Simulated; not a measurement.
# Mn2Pb2Ge2, r2SCAN: a self-consistent calculation at fixed positions

Program: an electronic-structure code (development build), plane waves with its own PAW datasets. The cell is a known structure type with other elements put in, at an estimated volume. It was generated, and needn't be a real material.

## Input

Lengths are in Å, energies in eV and positions fractional. Keys for the starting density, mixing and convergence are left out.

```yaml
crystal:
  lattice:
    - [4.329509, 0.0, 0.0]
    - [0.0, 4.329509, 0.0]
    - [0.0, 0.0, 6.562845]
  atoms:
    - { symbol: Mn, position: [0.0, 0.0, 0.0] }
    - { symbol: Mn, position: [0.5, 0.5, 0.0] }
    - { symbol: Pb, position: [0.5, 0.0, 0.727] }
    - { symbol: Pb, position: [0.0, 0.5, 0.273] }
    - { symbol: Ge, position: [0.5, 0.0, 0.28] }
    - { symbol: Ge, position: [0.0, 0.5, 0.72] }
kpoints:
  mp_grid: { grid: [4, 4, 3], shift: [0.0, 0.0, 0.0] }
magnetization:
  spin_polarized: false
scf:
  occupations: { method: fermi_dirac, width: 0.1258 }
  lower_state_search: "off"
hamiltonian:
  pseudopotentials: { kind: paw }
  xc: r2scan
basis:
  ecutwfc: 500
```

## Result

- Free energy: -40250.7475 eV per cell, -6708.4579 eV per atom (its zero depends on the PAW datasets)
- Energy extrapolated to zero smearing: -40250.5248 eV per cell
- Valence electrons: 86
- k-points at the start of the run: 12
- Spin: not polarised

Electrons near each atom are the smooth valence density's integral over a sphere (radii in Å: Mn 1.40, Pb 1.40, Ge 1.40). The spheres may overlap, only waves up to 11 Å⁻¹ are summed, and the values aren't ionic charges.

| Atom | Electrons |
|---|---|
| Mn 1 | 14.28 |
| Mn 2 | 14.28 |
| Pb 3 | 12.12 |
| Pb 4 | 12.12 |
| Ge 5 | 12.83 |
| Ge 6 | 12.83 |

Long-wave Fourier components of the smooth valence density, as its integral over the cell times exp(-iG·r), in electrons:

| h k l | d, Å | Re | Im |
|---|---|---|---|
| 0 0 1 | 6.563 | 19.3 | 0.00 |
| 0 1 1 | 3.614 | 0.00 | -3.31 |
| 0 1 -1 | 3.614 | 0.00 | 3.31 |
| 1 0 1 | 3.614 | 0.00 | 3.31 |
| 1 0 -1 | 3.614 | 0.00 | -3.31 |
| 0 0 2 | 3.281 | -12.5 | 0.00 |
| 1 1 0 | 3.061 | -13.8 | 0.00 |
| 1 -1 0 | 3.061 | -13.8 | 0.00 |
| 1 1 1 | 2.774 | 25.2 | 0.00 |
| 1 1 -1 | 2.774 | 25.2 | 0.00 |
| 1 -1 1 | 2.774 | 25.2 | 0.00 |
| 1 -1 -1 | 2.774 | 25.2 | 0.00 |
| 0 1 2 | 2.615 | 0.00 | 2.86 |
| 0 1 -2 | 2.615 | 0.00 | -2.86 |

This state isn't known to be the ground state.
